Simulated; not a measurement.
# Ir4Eu2Sn4, PBE: a self-consistent calculation at fixed positions

Program: an electronic-structure code (development build), plane waves with its own PAW datasets. The cell is a known structure type with other elements put in, then strained and with its atoms displaced. It was generated, and needn't be a real material.

## Input

Lengths are in Å, energies in eV and positions fractional. Keys for the starting density, mixing and convergence are left out.

```yaml
crystal:
  lattice:
    - [4.520997, -0.022295, -0.037784]
    - [-0.022295, 4.607596, -0.012464]
    - [-0.084353, -0.027827, 10.262764]
  atoms:
    - { symbol: Ir, position: [0.004007, 0.492209, 0.638975] }
    - { symbol: Ir, position: [0.51174, 0.005154, 0.361839] }
    - { symbol: Eu, position: [0.991957, 0.496732, 0.246316] }
    - { symbol: Eu, position: [0.496917, 0.986658, 0.755589] }
    - { symbol: Sn, position: [0.99006, 0.99673, 0.496776] }
    - { symbol: Sn, position: [0.497737, 0.498601, 0.496274] }
    - { symbol: Ir, position: [0.98181, 0.988826, 0.995228] }
    - { symbol: Ir, position: [0.512249, 0.502612, 0.996057] }
    - { symbol: Sn, position: [0.003263, 0.500977, 0.896845] }
    - { symbol: Sn, position: [0.504285, 0.012171, 0.104856] }
kpoints:
  mp_grid: { grid: [4, 4, 2], shift: [0.5, 0.0, 0.5] }
magnetization:
  spin_polarized: false
scf:
  occupations: { method: fermi_dirac, width: 0.0873 }
  lower_state_search: "off"
hamiltonian:
  pseudopotentials: { kind: paw }
  xc: pbe
basis:
  ecutwfc: 420
```

## Result

- Free energy: -89361.1342 eV per cell, -8936.1134 eV per atom (its zero depends on the PAW datasets)
- Energy extrapolated to zero smearing: -89360.3477 eV per cell
- Valence electrons: 158
- k-points at the start of the run: 16
- Spin: not polarised

Electrons near each atom are the smooth valence density's integral over a sphere (radii in Å: Ir 1.40, Eu 1.40, Sn 1.40). The spheres may overlap, only waves up to 11 Å⁻¹ are summed, and the values aren't ionic charges.

| Atom | Electrons |
|---|---|
| Ir 1 | 16.02 |
| Ir 2 | 16.09 |
| Eu 3 | 14.67 |
| Eu 4 | 14.66 |
| Sn 5 | 12.47 |
| Sn 6 | 12.45 |
| Ir 7 | 16.22 |
| Ir 8 | 16.22 |
| Sn 9 | 12.85 |
| Sn 10 | 12.75 |

Long-wave Fourier components of the smooth valence density, as its integral over the cell times exp(-iG·r), in electrons:

| h k l | d, Å | Re | Im |
|---|---|---|---|
| 0 0 1 | 10.262 | 6.98 | 0.25 |
| 0 0 2 | 5.131 | 24.7 | 2.82 |
| 0 1 0 | 4.607 | -0.10 | 0.25 |
| 1 0 0 | 4.520 | -0.05 | 4.20 |
| 0 1 -1 | 4.212 | 1.64 | 8.88 |
| 0 1 1 | 4.194 | -1.69 | -6.59 |
| 1 0 -1 | 4.162 | -2.15 | -6.24 |
| 1 0 1 | 4.112 | 1.98 | 9.41 |
| 0 1 -2 | 3.438 | 0.97 | -5.62 |
| 0 0 3 | 3.421 | 15.0 | 0.65 |
| 1 0 -2 | 3.420 | 0.81 | 8.02 |
| 0 1 2 | 3.419 | -1.09 | 6.40 |
| 1 0 2 | 3.364 | -0.79 | -3.60 |
| 1 -1 0 | 3.243 | -20.3 | 1.53 |

This state isn't known to be the ground state.
